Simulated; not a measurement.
# Ba2Br2F2, r2SCAN: a self-consistent calculation at fixed positions

Program: an electronic-structure code (development build), plane waves with its own PAW datasets. The cell is a crystal's, with a point defect. It was generated, and needn't be a real material.

## Input

Lengths are in Å, energies in eV and positions fractional. Keys for the starting density, mixing and convergence are left out.

```yaml
crystal:
  lattice:
    - [4.591998, -0.036871, 0.026416]
    - [-0.036871, 4.555126, -0.019997]
    - [0.043604, -0.033008, 7.55253]
  atoms:
    - { symbol: Ba, position: [0.244004, 0.247208, 0.189839] }
    - { symbol: Br, position: [0.765277, 0.75863, 0.810955] }
    - { symbol: Ba, position: [0.258129, 0.259098, 0.657793] }
    - { symbol: Br, position: [0.756705, 0.757821, 0.346003] }
    - { symbol: F, position: [0.745935, 0.238767, 0.999107] }
    - { symbol: F, position: [0.240978, 0.739756, 0.99044] }
kpoints:
  mp_grid: { grid: [4, 4, 3], shift: [0.5, 0.5, 0.5] }
magnetization:
  spin_polarized: false
scf:
  occupations: { method: fermi_dirac, width: 0.0299 }
  lower_state_search: "off"
hamiltonian:
  pseudopotentials: { kind: paw }
  xc: r2scan
basis:
  ecutwfc: 500
```

## Result

- Free energy: -19143.7822 eV per cell, -3190.6304 eV per atom (its zero depends on the PAW datasets)
- Energy extrapolated to zero smearing: -19143.7822 eV per cell
- Valence electrons: 48
- k-points at the start of the run: 24
- Spin: not polarised

Electrons near each atom are the smooth valence density's integral over a sphere (radii in Å: Ba 1.40, Br 1.40, F 0.96). The spheres may overlap, only waves up to 11 Å⁻¹ are summed, and the values aren't ionic charges.

| Atom | Electrons |
|---|---|
| Ba 1 | 7.31 |
| Br 2 | 6.10 |
| Ba 3 | 7.27 |
| Br 4 | 6.10 |
| F 5 | 6.69 |
| F 6 | 6.69 |

Long-wave Fourier components of the smooth valence density, as the integral over the cell of the density times exp(-iG·r), in electrons:

| h k l | d, Å | Re | Im |
|---|---|---|---|
| 0 0 1 | 7.552 | 11.3 | 0.42 |
| 1 0 0 | 4.591 | 0.80 | -1.72 |
| 0 1 0 | 4.555 | 0.30 | -1.71 |
| 1 0 1 | 3.943 | -0.27 | -0.10 |
| 0 1 -1 | 3.915 | 1.57 | 0.32 |
| 1 0 -1 | 3.903 | 1.13 | 0.17 |
| 0 1 1 | 3.885 | -1.22 | -0.30 |
| 0 0 2 | 3.776 | 2.30 | -0.52 |
| 1 -1 0 | 3.260 | 2.92 | 0.29 |
| 1 1 0 | 3.208 | -2.62 | 2.22 |
| 1 -1 1 | 3.009 | -12.3 | -0.15 |
| 1 -1 -1 | 2.977 | -12.6 | 0.66 |
| 1 1 1 | 2.954 | 11.6 | 1.35 |
| 1 1 -1 | 2.950 | 12.9 | 0.49 |

This state isn't known to be the ground state.
